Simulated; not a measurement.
# Os2P4, PBE +U with spin-orbit coupling: a self-consistent calculation at fixed positions

Program: an electronic-structure code (development build), plane waves with its own PAW datasets. The cell matches entry 4340965 of the Crystallography Open Database, at 0.967 times its volume per atom.

## Input

Lengths are in Å, energies in eV and positions fractional. Keys for the starting density, mixing and convergence are left out.

```yaml
crystal:
  lattice:
    - [5.02696483, 0.0, 0.0]
    - [0.0, 5.80746284, 0.0]
    - [0.0, 0.0, 2.87135074]
  atoms:
    - { symbol: Os, position: [0.0, 0.0, 0.0], spin: 2, spin_axis: [0.0, 0.0, 1.0] }
    - { symbol: Os, position: [0.5, 0.5, 0.5], spin: 2, spin_axis: [0.0, 0.0, 1.0] }
    - { symbol: P, position: [0.1614, 0.3725, 0.0] }
    - { symbol: P, position: [0.8386, 0.6275, 0.0] }
    - { symbol: P, position: [0.6614, 0.1275, 0.5] }
    - { symbol: P, position: [0.3386, 0.8725, 0.5] }
kpoints:
  mp_grid: { grid: [4, 3, 6], shift: [0.0, 0.5, 0.0] }
magnetization:
  noncollinear: true
  spin_orbit: true
scf:
  occupations: { method: fermi_dirac }
hamiltonian:
  pseudopotentials: { kind: paw_fr }
  xc: pbe
  hubbard:
    projectors: all-electron-ortho-atomic
    sites: [{ species: Os, l: d, u_eff: 2.39 }]
basis:
  ecutwfc: 420
```

## Result

- Free energy: -25848.7998 eV per cell, -4308.1333 eV per atom (its zero depends on the PAW datasets)
- Energy extrapolated to zero smearing: -25848.7993 eV per cell
- Valence electrons: 52
- k-points at the start of the run: 24
- Spin: spinor wavefunctions, with every site's spin moment under 0.01 μB

Electrons near each atom are the smooth valence density's integral over a sphere (radii in Å: Os 1.40, P 1.39). The spheres may overlap, only waves up to 11 Å⁻¹ are summed, and the values aren't ionic charges.

| Atom | Electrons |
|---|---|
| Os 1 | 15.56 |
| Os 2 | 15.56 |
| P 3 | 5.22 |
| P 4 | 5.22 |
| P 5 | 5.22 |
| P 6 | 5.22 |

Eigenvalues of the Hubbard occupation matrices (spin and orbital together):

- Os 1 5d: 0.57 0.57 0.63 0.63 0.67 0.67 0.86 0.86 0.89 0.89
- Os 2 5d: 0.57 0.57 0.63 0.63 0.67 0.67 0.86 0.86 0.89 0.89

Long-wave Fourier components of the smooth valence density, as its integral over the cell times exp(-iG·r), in electrons:

| h k l | d, Å | Re | Im |
|---|---|---|---|
| 1 1 0 | 3.801 | 18.4 | 0.00 |
| 1 -1 0 | 3.801 | 18.4 | 0.00 |
| 0 2 0 | 2.904 | 17.3 | 0.00 |
| 0 1 1 | 2.574 | 12.0 | 0.00 |
| 0 1 -1 | 2.574 | 12.0 | 0.00 |
| 1 2 0 | 2.514 | 3.51 | 0.00 |
| 1 -2 0 | 2.514 | -3.51 | 0.00 |
| 2 0 0 | 2.514 | 12.8 | 0.00 |
| 1 0 1 | 2.493 | 17.1 | 0.00 |
| 1 0 -1 | 2.493 | 17.1 | 0.00 |
| 2 1 0 | 2.307 | -2.05 | 0.00 |
| 2 -1 0 | 2.307 | 2.05 | 0.00 |
| 1 1 1 | 2.291 | -1.85 | 0.00 |
| 1 1 -1 | 2.291 | -1.85 | 0.00 |

This state isn't known to be the ground state.
